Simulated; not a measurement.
# Tl4S4, a composed functional: a self-consistent calculation at fixed positions

Program: an electronic-structure code (development build), plane waves with its own PAW datasets. The cell is a known structure type with other elements put in, at an estimated volume. It was generated, and needn't be a real material.

## Input

Lengths are in Å, energies in eV and positions fractional. Keys for the starting density, mixing and convergence are left out.

```yaml
crystal:
  lattice:
    - [-3.875808, 3.875808, 3.36886]
    - [3.875808, -3.875808, 3.36886]
    - [3.875808, 3.875808, -3.36886]
  atoms:
    - { symbol: Tl, position: [0.25, 0.25, 0.0] }
    - { symbol: Tl, position: [0.75, 0.75, 0.0] }
    - { symbol: Tl, position: [0.75, 0.25, 0.5] }
    - { symbol: Tl, position: [0.25, 0.75, 0.5] }
    - { symbol: S, position: [0.6784, 0.1784, 0.8568] }
    - { symbol: S, position: [0.1784, 0.3216, 0.5] }
    - { symbol: S, position: [0.3216, 0.8216, 0.1432] }
    - { symbol: S, position: [0.8216, 0.6784, 0.5] }
kpoints:
  mp_grid: { grid: [4, 4, 4], shift: [0.0, 0.0, 0.0] }
magnetization:
  spin_polarized: false
scf:
  occupations: { method: fermi_dirac }
  lower_state_search: "off"
hamiltonian:
  pseudopotentials: { kind: paw }
  xc: { exchange: r2scan, correlation: pbe }
basis:
  ecutwfc: 500
```

## Result

- Free energy: -49453.3941 eV per cell, -6181.6743 eV per atom (its zero depends on the PAW datasets)
- Energy extrapolated to zero smearing: -49453.3932 eV per cell
- Valence electrons: 76
- k-points at the start of the run: 13
- Spin: not polarised

Electrons near each atom are the smooth valence density's integral over a sphere (radii in Å: Tl 1.40, S 1.32). The spheres may overlap, only waves up to 11 Å⁻¹ are summed, and the values aren't ionic charges.

| Atom | Electrons |
|---|---|
| Tl 1 | 11.15 |
| Tl 2 | 11.15 |
| Tl 3 | 11.26 |
| Tl 4 | 11.26 |
| S 5 | 5.26 |
| S 6 | 5.26 |
| S 7 | 5.26 |
| S 8 | 5.26 |

Long-wave Fourier components of the smooth valence density, as its integral over the cell times exp(-iG·r), in electrons:

| h k l | d, Å | Re | Im |
|---|---|---|---|
| 0 0 1 | 5.481 | -3.47 | 0.00 |
| 1 -1 0 | 5.481 | -3.47 | 0.00 |
| 1 -1 1 | 3.876 | 25.3 | 0.00 |
| 1 -1 -1 | 3.876 | 25.3 | 0.00 |
| 1 1 -1 | 3.369 | -18.0 | 0.00 |
| 1 0 1 | 3.083 | -7.84 | 0.00 |
| 0 1 1 | 3.083 | 7.84 | 0.00 |
| 0 1 -2 | 3.083 | -7.84 | 0.00 |
| 1 0 -2 | 3.083 | 7.84 | 0.00 |
| 1 -2 1 | 3.083 | 7.84 | 0.00 |
| 2 -1 0 | 3.083 | 7.84 | 0.00 |
| 2 -1 -1 | 3.083 | -7.84 | 0.00 |
| 1 -2 0 | 3.083 | -7.84 | 0.00 |
| 1 1 0 | 2.870 | -1.92 | 0.00 |

This state isn't known to be the ground state.
